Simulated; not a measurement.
# FeF6Rb2Na, r2SCAN: a self-consistent calculation at fixed positions

Program: an electronic-structure code (development build), plane waves with its own PAW datasets. The cell is strained, with displaced atoms. It was generated, and needn't be a real material.

## Input

Lengths are in Å, energies in eV and positions fractional. Keys for the starting density, mixing and convergence are left out.

```yaml
crystal:
  lattice:
    - [-0.109844, 4.353923, 4.231261]
    - [4.38616, 0.003436, 4.11798]
    - [4.452705, 4.307188, -0.063109]
  atoms:
    - { symbol: Fe, position: [0.99828, 0.99774, 0.01347] }
    - { symbol: F, position: [0.761463, 0.238326, 0.233655] }
    - { symbol: F, position: [0.233594, 0.793215, 0.20982] }
    - { symbol: F, position: [0.226844, 0.770448, 0.757105] }
    - { symbol: F, position: [0.758178, 0.224651, 0.794559] }
    - { symbol: F, position: [0.226595, 0.215546, 0.78694] }
    - { symbol: F, position: [0.79315, 0.768756, 0.225894] }
    - { symbol: Rb, position: [0.253214, 0.266969, 0.261323] }
    - { symbol: Rb, position: [0.763589, 0.759388, 0.7312] }
    - { symbol: Na, position: [0.493038, 0.488346, 0.49579] }
kpoints:
  mp_grid: { grid: [4, 4, 4], shift: [0.5, 0.5, 0.5] }
magnetization:
  spin_polarized: false
scf:
  occupations: { method: methfessel_paxton, width: 0.2864 }
  lower_state_search: "off"
hamiltonian:
  pseudopotentials: { kind: paw }
  xc: r2scan
basis:
  ecutwfc: 500
```

## Result

- Free energy: -17398.1623 eV per cell, -1739.8162 eV per atom (its zero depends on the PAW datasets)
- Energy extrapolated to zero smearing: -17398.1367 eV per cell
- Valence electrons: 85
- k-points at the start of the run: 32
- Spin: not polarised

Electrons near each atom are the smooth valence density's integral over a sphere (radii in Å: Fe 1.40, F 0.96, Rb 1.40, Na 1.40). The spheres may overlap, only waves up to 11 Å⁻¹ are summed, and the values aren't ionic charges.

| Atom | Electrons |
|---|---|
| Fe 1 | 16.22 |
| F 2 | 6.70 |
| F 3 | 6.73 |
| F 4 | 6.68 |
| F 5 | 6.70 |
| F 6 | 6.73 |
| F 7 | 6.74 |
| Rb 8 | 7.46 |
| Rb 9 | 7.46 |
| Na 10 | 8.29 |

Long-wave Fourier components of the smooth valence density, as its integral over the cell times exp(-iG·r), in electrons:

| h k l | d, Å | Re | Im |
|---|---|---|---|
| 1 0 0 | 5.106 | 11.5 | -0.31 |
| 0 0 1 | 5.033 | 11.5 | -1.44 |
| 1 1 1 | 4.938 | 11.9 | -2.16 |
| 0 1 0 | 4.930 | 11.8 | -0.45 |
| 0 1 1 | 4.471 | 21.5 | -0.27 |
| 1 0 1 | 4.329 | 22.0 | -0.69 |
| 1 1 0 | 4.203 | 22.2 | 2.66 |
| 1 0 -1 | 3.127 | 16.4 | 1.13 |
| 1 -1 0 | 3.125 | 16.3 | -2.83 |
| 1 1 2 | 3.095 | 16.1 | -2.45 |
| 2 1 1 | 3.033 | 16.2 | 1.52 |
| 1 2 1 | 3.002 | 15.5 | -1.86 |
| 0 1 -1 | 2.998 | 17.0 | -0.60 |
| 1 -1 -1 | 2.714 | 2.83 | 0.95 |

This state isn't known to be the ground state.
